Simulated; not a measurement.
# B2O4Li6, r2SCAN: a self-consistent calculation at fixed positions

Program: an electronic-structure code (development build), plane waves with its own PAW datasets. The cell is a known structure type with other elements put in, then strained and with its atoms displaced. It was generated, and needn't be a real material.

## Input

Lengths are in Å, energies in eV and positions fractional. Keys for the starting density, mixing and convergence are left out.

```yaml
crystal:
  lattice:
    - [4.507553, 0.025561, 0.007646]
    - [0.025561, 4.471803, -0.00084]
    - [0.00866, -0.000952, 5.069602]
  atoms:
    - { symbol: B, position: [0.002922, 0.997932, 0.013205] }
    - { symbol: B, position: [0.494964, 0.488855, 0.514746] }
    - { symbol: O, position: [0.288002, 0.294588, 0.48232] }
    - { symbol: O, position: [0.18565, 0.793164, 0.989852] }
    - { symbol: O, position: [0.692351, 0.70587, 0.493] }
    - { symbol: O, position: [0.803355, 0.202913, 0.003324] }
    - { symbol: Li, position: [0.008806, 0.49246, 0.249347] }
    - { symbol: Li, position: [0.974725, 0.49793, 0.758365] }
    - { symbol: Li, position: [0.492177, 0.003595, 0.238693] }
    - { symbol: Li, position: [0.486325, 0.984935, 0.753789] }
    - { symbol: Li, position: [0.971106, 0.000658, 0.489925] }
    - { symbol: Li, position: [0.480266, 0.508491, 0.000533] }
kpoints:
  mp_grid: { grid: [4, 4, 4], shift: [0.0, 0.0, 0.5] }
magnetization:
  spin_polarized: false
scf:
  occupations: { method: fermi_dirac, width: 0.0167 }
  lower_state_search: "off"
hamiltonian:
  pseudopotentials: { kind: paw }
  xc: r2scan
basis:
  ecutwfc: 500
```

## Result

- Free energy: -3820.9101 eV per cell, -318.4092 eV per atom (its zero depends on the PAW datasets)
- Energy extrapolated to zero smearing: -3820.9097 eV per cell
- Valence electrons: 48
- k-points at the start of the run: 32
- Spin: not polarised

Electrons near each atom are the smooth valence density's integral over a sphere (radii in Å: B 1.15, O 0.95, Li 1.40). The spheres may overlap, only waves up to 11 Å⁻¹ are summed, and the values aren't ionic charges.

| Atom | Electrons |
|---|---|
| B 1 | 5.56 |
| B 2 | 4.98 |
| O 3 | 5.95 |
| O 4 | 6.03 |
| O 5 | 5.92 |
| O 6 | 5.96 |
| Li 7 | 3.58 |
| Li 8 | 3.48 |
| Li 9 | 3.47 |
| Li 10 | 3.39 |
| Li 11 | 3.56 |
| Li 12 | 3.55 |

Long-wave Fourier components of the smooth valence density, as its integral over the cell times exp(-iG·r), in electrons:

| h k l | d, Å | Re | Im |
|---|---|---|---|
| 0 0 1 | 5.070 | 0.38 | -0.69 |
| 1 0 0 | 4.507 | 0.61 | -0.07 |
| 0 1 0 | 4.472 | 0.01 | -0.02 |
| 1 0 1 | 3.374 | 4.88 | -0.73 |
| 1 0 -1 | 3.363 | 5.44 | -0.02 |
| 0 1 -1 | 3.354 | 5.22 | 0.60 |
| 0 1 1 | 3.353 | 3.31 | -0.12 |
| 1 1 0 | 3.193 | 0.30 | -0.13 |
| 1 -1 0 | 3.156 | 0.70 | 0.77 |
| 1 1 1 | 2.704 | 15.6 | 1.30 |
| 1 1 -1 | 2.699 | 14.2 | -0.37 |
| 1 -1 1 | 2.683 | -14.4 | -1.63 |
| 1 -1 -1 | 2.676 | -15.5 | 0.27 |
| 0 0 2 | 2.535 | 14.1 | 1.37 |

This state isn't known to be the ground state.
